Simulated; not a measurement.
# Sr6Ga2N6, a composed functional: a self-consistent calculation at fixed positions

Program: an electronic-structure code (development build), plane waves with its own PAW datasets. The cell is a slab in vacuum. It was generated, and needn't be a real material.

## Input

Lengths are in Å, energies in eV and positions fractional. Keys for the starting density, mixing and convergence are left out.

```yaml
crystal:
  lattice:
    - [5.419698, 0.0, 0.0]
    - [0.095227, -7.528736, 0.0]
    - [0.0, 0.0, 22.37246291]
  atoms:
    - { symbol: Sr, position: [0.766894, 0.130699, 0.48940953] }
    - { symbol: Sr, position: [0.271563, 0.79406, 0.50884217] }
    - { symbol: Sr, position: [0.768423, 0.594794, 0.42964209] }
    - { symbol: Sr, position: [0.290766, 0.176428, 0.62006865] }
    - { symbol: Sr, position: [0.781807, 0.524348, 0.59242765] }
    - { symbol: Sr, position: [0.254728, 0.230288, 0.38861125] }
    - { symbol: Ga, position: [0.78292, 0.927327, 0.59948613] }
    - { symbol: Ga, position: [0.287489, 0.413075, 0.50666747] }
    - { symbol: "N", position: [0.767894, 0.788918, 0.52397176] }
    - { symbol: "N", position: [0.278179, 0.549219, 0.43241216] }
    - { symbol: "N", position: [0.786186, 0.151214, 0.60903287] }
    - { symbol: "N", position: [0.289136, 0.514289, 0.58300536] }
    - { symbol: "N", position: [0.757476, 0.263892, 0.37993135] }
    - { symbol: "N", position: [0.243367, 0.154863, 0.49403039] }
kpoints:
  mp_grid: { grid: [4, 3, 1], shift: [0.5, 0.5, 0.0] }
magnetization:
  spin_polarized: false
scf:
  occupations: { method: fermi_dirac, width: 0.0133 }
  lower_state_search: "off"
hamiltonian:
  pseudopotentials: { kind: paw }
  xc:
    exchange: { pbe: { weight: 1.0, kappa: 0.463, mu: 0.1332 } }
    correlation: pbe
efield:
  axis: 3
  dipole_correction: true
basis:
  ecutwfc: 420
```

## Result

- Free energy: -30670.6748 eV per cell, -2190.7625 eV per atom (its zero depends on the PAW datasets)
- Energy extrapolated to zero smearing: -30670.6693 eV per cell
- Valence electrons: 116
- k-points at the start of the run: 6
- Spin: not polarised

Electrons near each atom are the smooth valence density's integral over a sphere (radii in Å: Sr 1.40, Ga 1.40, N 1.02). The spheres may overlap, only waves up to 11 Å⁻¹ are summed, and the values aren't ionic charges.

| Atom | Electrons |
|---|---|
| Sr 1 | 8.14 |
| Sr 2 | 8.15 |
| Sr 3 | 8.06 |
| Sr 4 | 8.05 |
| Sr 5 | 8.08 |
| Sr 6 | 8.13 |
| Ga 7 | 12.86 |
| Ga 8 | 12.85 |
| N 9 | 4.69 |
| N 10 | 4.66 |
| N 11 | 4.82 |
| N 12 | 4.68 |
| N 13 | 4.42 |
| N 14 | 4.69 |

Long-wave Fourier components of the smooth valence density, as the integral over the cell of the density times exp(-iG·r), in electrons:

| h k l | d, Å | Re | Im |
|---|---|---|---|
| 0 0 1 | 22.372 | -101 | 10.2 |
| 0 0 2 | 11.186 | 63.5 | -15.8 |
| 0 1 0 | 7.529 | -5.21 | -15.3 |
| 0 0 3 | 7.457 | -21.4 | 14.5 |
| 0 1 1 | 7.136 | 1.78 | 18.5 |
| 0 1 -1 | 7.136 | 10.0 | 3.17 |
| 0 1 2 | 6.246 | -0.61 | -12.3 |
| 0 1 -2 | 6.246 | -13.6 | 11.2 |
| 0 0 4 | 5.593 | -7.92 | -7.59 |
| 1 0 0 | 5.419 | -0.29 | 0.30 |
| 0 1 3 | 5.298 | 0.67 | 2.19 |
| 0 1 -3 | 5.298 | 13.4 | -19.3 |
| 1 0 1 | 5.267 | -5.36 | 2.33 |
| 1 0 -1 | 5.267 | 6.51 | 0.68 |

This state isn't known to be the ground state.
